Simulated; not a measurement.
# P4YClBi2, PBEsol: a self-consistent calculation at fixed positions

Program: an electronic-structure code (development build), plane waves with its own PAW datasets. The cell is a known structure type with other elements put in, at an estimated volume. It was generated, and needn't be a real material.

## Input

Lengths are in Å, energies in eV and positions fractional. Keys for the starting density, mixing and convergence are left out.

```yaml
crystal:
  lattice:
    - [4.218961, 0.0, 0.0]
    - [0.0, 4.218961, 0.0]
    - [0.0, 0.0, 9.738257]
  atoms:
    - { symbol: P, position: [0.5, 0.0, 0.846] }
    - { symbol: P, position: [0.0, 0.5, 0.846] }
    - { symbol: P, position: [0.5, 0.0, 0.154] }
    - { symbol: P, position: [0.0, 0.5, 0.154] }
    - { symbol: "Y", position: [0.0, 0.0, 0.0] }
    - { symbol: Cl, position: [0.0, 0.0, 0.5] }
    - { symbol: Bi, position: [0.5, 0.5, 0.7193] }
    - { symbol: Bi, position: [0.5, 0.5, 0.2807] }
kpoints:
  mp_grid: { grid: [4, 4, 2], shift: [0.0, 0.0, 0.5] }
magnetization:
  spin_polarized: false
scf:
  occupations: { method: fermi_dirac, width: 0.0314 }
  lower_state_search: "off"
hamiltonian:
  pseudopotentials: { kind: paw }
  xc: pbesol
basis:
  ecutwfc: 420
```

## Result

- Free energy: -32296.7259 eV per cell, -4037.0907 eV per atom (its zero depends on the PAW datasets)
- Energy extrapolated to zero smearing: -32296.7191 eV per cell
- Valence electrons: 68
- k-points at the start of the run: 6
- Spin: not polarised

Electrons near each atom are the smooth valence density's integral over a sphere (radii in Å: P 1.39, Y 1.40, Cl 1.28, Bi 1.40). The spheres may overlap, only waves up to 11 Å⁻¹ are summed, and the values aren't ionic charges.

| Atom | Electrons |
|---|---|
| P 1 | 4.84 |
| P 2 | 4.84 |
| P 3 | 4.84 |
| P 4 | 4.84 |
| Y 5 | 9.54 |
| Cl 6 | 6.09 |
| Bi 7 | 13.12 |
| Bi 8 | 13.12 |

Long-wave Fourier components of the smooth valence density, as its integral over the cell times exp(-iG·r), in electrons:

| h k l | d, Å | Re | Im |
|---|---|---|---|
| 0 0 1 | 9.738 | 8.41 | 0.00 |
| 0 0 2 | 4.869 | -12.3 | 0.00 |
| 0 1 0 | 4.219 | -8.38 | 0.00 |
| 1 0 0 | 4.219 | -8.38 | 0.00 |
| 0 1 1 | 3.871 | 5.97 | 0.00 |
| 0 1 -1 | 3.871 | 5.97 | 0.00 |
| 1 0 1 | 3.871 | 5.97 | 0.00 |
| 1 0 -1 | 3.871 | 5.97 | 0.00 |
| 0 0 3 | 3.246 | 2.97 | 0.00 |
| 0 1 2 | 3.188 | 25.1 | 0.00 |
| 0 1 -2 | 3.188 | 25.1 | 0.00 |
| 1 0 2 | 3.188 | 25.1 | 0.00 |
| 1 0 -2 | 3.188 | 25.1 | 0.00 |
| 1 1 0 | 2.983 | 17.3 | 0.00 |

This state isn't known to be the ground state.
